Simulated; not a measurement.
# Cs2OsI6, PBE: a self-consistent calculation at fixed positions

Program: an electronic-structure code (development build), plane waves with its own PAW datasets. The cell is a known structure type with other elements put in, at an estimated volume. It was generated, and needn't be a real material.

## Input

Lengths are in Å, energies in eV and positions fractional. Keys for the starting density, mixing and convergence are left out.

```yaml
crystal:
  lattice:
    - [0.0, 5.558923, 5.558923]
    - [5.558923, 0.0, 5.558923]
    - [5.558923, 5.558923, 0.0]
  atoms:
    - { symbol: Cs, position: [0.25, 0.25, 0.25] }
    - { symbol: Cs, position: [0.75, 0.75, 0.75] }
    - { symbol: Os, position: [0.0, 0.0, 0.0] }
    - { symbol: I, position: [0.757, 0.243, 0.243] }
    - { symbol: I, position: [0.243, 0.757, 0.243] }
    - { symbol: I, position: [0.243, 0.757, 0.757] }
    - { symbol: I, position: [0.757, 0.243, 0.757] }
    - { symbol: I, position: [0.243, 0.243, 0.757] }
    - { symbol: I, position: [0.757, 0.757, 0.243] }
kpoints:
  mp_grid: { grid: [3, 3, 3], shift: [0.0, 0.0, 0.0] }
magnetization:
  spin_polarized: false
scf:
  occupations: { method: gaussian, width: 0.0101 }
  lower_state_search: "off"
hamiltonian:
  pseudopotentials: { kind: paw }
  xc: pbe
basis:
  ecutwfc: 420
```

## Result

- Free energy: -67808.9403 eV per cell, -7534.3267 eV per atom (its zero depends on the PAW datasets)
- Energy extrapolated to zero smearing: -67808.9390 eV per cell
- Valence electrons: 136
- k-points at the start of the run: 4
- Spin: not polarised

Electrons near each atom are the smooth valence density's integral over a sphere (radii in Å: Cs 1.40, Os 1.40, I 1.40). The spheres may overlap, only waves up to 11 Å⁻¹ are summed, and the values aren't ionic charges.

| Atom | Electrons |
|---|---|
| Cs 1 | 6.70 |
| Cs 2 | 6.70 |
| Os 3 | 14.67 |
| I 4 | 15.12 |
| I 5 | 15.12 |
| I 6 | 15.12 |
| I 7 | 15.12 |
| I 8 | 15.12 |
| I 9 | 15.12 |

Long-wave Fourier components of the smooth valence density, as its integral over the cell times exp(-iG·r), in electrons:

| h k l | d, Å | Re | Im |
|---|---|---|---|
| 0 0 1 | 6.419 | 17.9 | 0.00 |
| 0 1 0 | 6.419 | 17.9 | 0.00 |
| 1 0 0 | 6.419 | 17.9 | 0.00 |
| 1 1 1 | 6.419 | 17.9 | 0.00 |
| 0 1 1 | 5.559 | 29.5 | 0.00 |
| 1 0 1 | 5.559 | 29.5 | 0.00 |
| 1 1 0 | 5.559 | 29.5 | 0.00 |
| 0 1 -1 | 3.931 | -4.17 | 0.00 |
| 1 0 -1 | 3.931 | -4.17 | 0.00 |
| 1 1 2 | 3.931 | -4.17 | 0.00 |
| 1 2 1 | 3.931 | -4.17 | 0.00 |
| 1 -1 0 | 3.931 | -4.17 | 0.00 |
| 2 1 1 | 3.931 | -4.17 | 0.00 |
| 0 1 2 | 3.352 | 9.09 | 0.00 |

This state isn't known to be the ground state.
